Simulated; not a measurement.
# Tl6Lu2, a composed functional: a self-consistent calculation at fixed positions

Program: an electronic-structure code (development build), plane waves with its own PAW datasets. The cell is strained, with displaced atoms. It was generated, and needn't be a real material.

## Input

Lengths are in Å, energies in eV and positions fractional. Keys for the starting density, mixing and convergence are left out.

```yaml
crystal:
  lattice:
    - [9.536035, 0.00301, 0.041055]
    - [0.001505, 4.765591, -0.008936]
    - [0.020527, -0.008936, 4.725639]
  atoms:
    - { symbol: Tl, position: [0.004892, 0.493693, 0.528228] }
    - { symbol: Tl, position: [0.498563, 0.496587, 0.485525] }
    - { symbol: Tl, position: [0.248969, 0.995575, 0.460592] }
    - { symbol: Tl, position: [0.754322, 0.037725, 0.477342] }
    - { symbol: Tl, position: [0.234168, 0.508301, 0.018962] }
    - { symbol: Tl, position: [0.765922, 0.520042, 0.034075] }
    - { symbol: Lu, position: [0.001566, 0.012151, 0.003758] }
    - { symbol: Lu, position: [0.486324, 0.999758, 0.99065] }
kpoints:
  mp_grid: { grid: [1, 3, 3], shift: [0, 0, 0] }
magnetization:
  spin_polarized: false
scf:
  occupations: { method: fermi_dirac, width: 0.0112 }
hamiltonian:
  pseudopotentials: { kind: paw }
  xc: { preset: r2scan0, exx: 0.179 }
basis:
  ecutwfc: 500
```

## Result

The hybrid ran on the mesh above. Its free energy and density were then corrected to a 2×4×4 mesh, by adding the change that an r2SCAN run showed between the two meshes.

- Free energy: -98221.9849 eV per cell, -12277.7481 eV per atom (its zero depends on the PAW datasets)
- Valence electrons: 128
- k-points at the start of the run: 5
- Spin: not polarised

Electrons near each atom are the smooth valence density's integral over a sphere (radii in Å: Tl 1.40, Lu 1.40). The spheres may overlap, only waves up to 11 Å⁻¹ are summed, and the values aren't ionic charges.

| Atom | Electrons |
|---|---|
| Tl 1 | 11.35 |
| Tl 2 | 11.32 |
| Tl 3 | 11.35 |
| Tl 4 | 11.32 |
| Tl 5 | 11.36 |
| Tl 6 | 11.33 |
| Lu 7 | 22.71 |
| Lu 8 | 22.64 |

Long-wave Fourier components of the smooth valence density, as its integral over the cell times exp(-iG·r), in electrons:

| h k l | d, Å | Re | Im |
|---|---|---|---|
| 1 0 0 | 9.536 | 2.90 | -2.76 |
| 2 0 0 | 4.768 | 22.1 | 3.17 |
| 0 1 0 | 4.766 | 21.8 | -2.45 |
| 0 0 1 | 4.726 | 22.2 | -5.47 |
| 1 1 0 | 4.264 | 0.24 | -3.40 |
| 1 -1 0 | 4.262 | -3.19 | -0.13 |
| 1 0 1 | 4.249 | 1.80 | -1.43 |
| 1 0 -1 | 4.220 | 1.70 | -2.36 |
| 2 1 0 | 3.372 | 20.2 | 1.83 |
| 2 0 1 | 3.371 | 20.8 | 9.54 |
| 2 -1 0 | 3.369 | 20.3 | 5.00 |
| 0 1 -1 | 3.362 | 21.2 | 2.53 |
| 0 1 1 | 3.349 | 21.3 | 1.57 |
| 2 0 -1 | 3.342 | 20.6 | -4.01 |

This state isn't known to be the ground state.
